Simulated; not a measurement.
# GaNi2Hf, a composed functional: a self-consistent calculation at fixed positions

Program: an electronic-structure code (development build), plane waves with its own PAW datasets. The cell is strained, with displaced atoms. It was generated, and needn't be a real material.

## Input

Lengths are in Å, energies in eV and positions fractional. Keys for the starting density, mixing and convergence are left out.

```yaml
crystal:
  lattice:
    - [0.003691, 3.066669, 3.076029]
    - [3.069481, 0.012986, 3.066733]
    - [3.079497, 3.067389, 0.00297]
  atoms:
    - { symbol: Ga, position: [0.062648, 1.0e-05, 0.973384] }
    - { symbol: Ni, position: [0.214762, 0.203257, 0.281571], spin: 2.0 }
    - { symbol: Ni, position: [0.757857, 0.776676, 0.782855], spin: 2.0 }
    - { symbol: Hf, position: [0.400877, 0.495799, 0.594595] }
kpoints:
  mp_grid: { grid: [3, 3, 3], shift: [0, 0, 0] }
magnetization:
  spin_polarized: true
scf:
  occupations: { method: fermi_dirac }
hamiltonian:
  pseudopotentials: { kind: paw }
  xc:
    exchange: pbe
    correlation: pbe
    exx: [{ coeff: 0.28, omega: 0.825 }, { coeff: 0.068 }]
basis:
  ecutwfc: 420
```

## Result

The hybrid ran on the mesh above. Its free energy and density were then corrected to a 5×5×5 mesh, by adding the change that a PBE run showed between the two meshes.

- Free energy: -31180.5999 eV per cell, -7795.1500 eV per atom (its zero depends on the PAW datasets)
- Valence electrons: 75
- k-points at the start of the run: 14
- Spin: collinear, with every site's spin moment under 0.01 μB

Electrons near each atom are the smooth valence density's integral over a sphere (radii in Å: Ga 1.40, Ni 1.38, Hf 1.40). The spheres may overlap, only waves up to 11 Å⁻¹ are summed, and the values aren't ionic charges.

| Atom | Electrons |
|---|---|
| Ga 1 | 12.33 |
| Ni 2 | 17.94 |
| Ni 3 | 17.98 |
| Hf 4 | 24.19 |

Long-wave Fourier components of the smooth valence density, as the integral over the cell of the density times exp(-iG·r), in electrons:

| h k l | d, Å | Re | Im |
|---|---|---|---|
| 1 1 1 | 3.550 | -20.2 | -2.72 |
| 0 0 1 | 3.545 | -5.99 | 12.4 |
| 1 0 0 | 3.544 | -2.42 | -14.7 |
| 0 1 0 | 3.530 | -2.50 | -0.08 |
| 0 1 1 | 3.073 | -2.75 | -4.24 |
| 1 1 0 | 3.070 | -3.07 | 3.29 |
| 1 0 1 | 3.061 | -0.64 | 1.62 |
| 1 0 -1 | 2.174 | 32.1 | 14.8 |
| 1 1 2 | 2.173 | 39.0 | -12.6 |
| 2 1 1 | 2.172 | 35.9 | 4.68 |
| 1 2 1 | 2.169 | 38.8 | -0.40 |
| 1 -1 0 | 2.163 | 39.9 | 5.06 |
| 0 1 -1 | 2.163 | 39.0 | 12.1 |
| 0 1 2 | 1.855 | -2.69 | 13.9 |

This state isn't known to be the ground state.
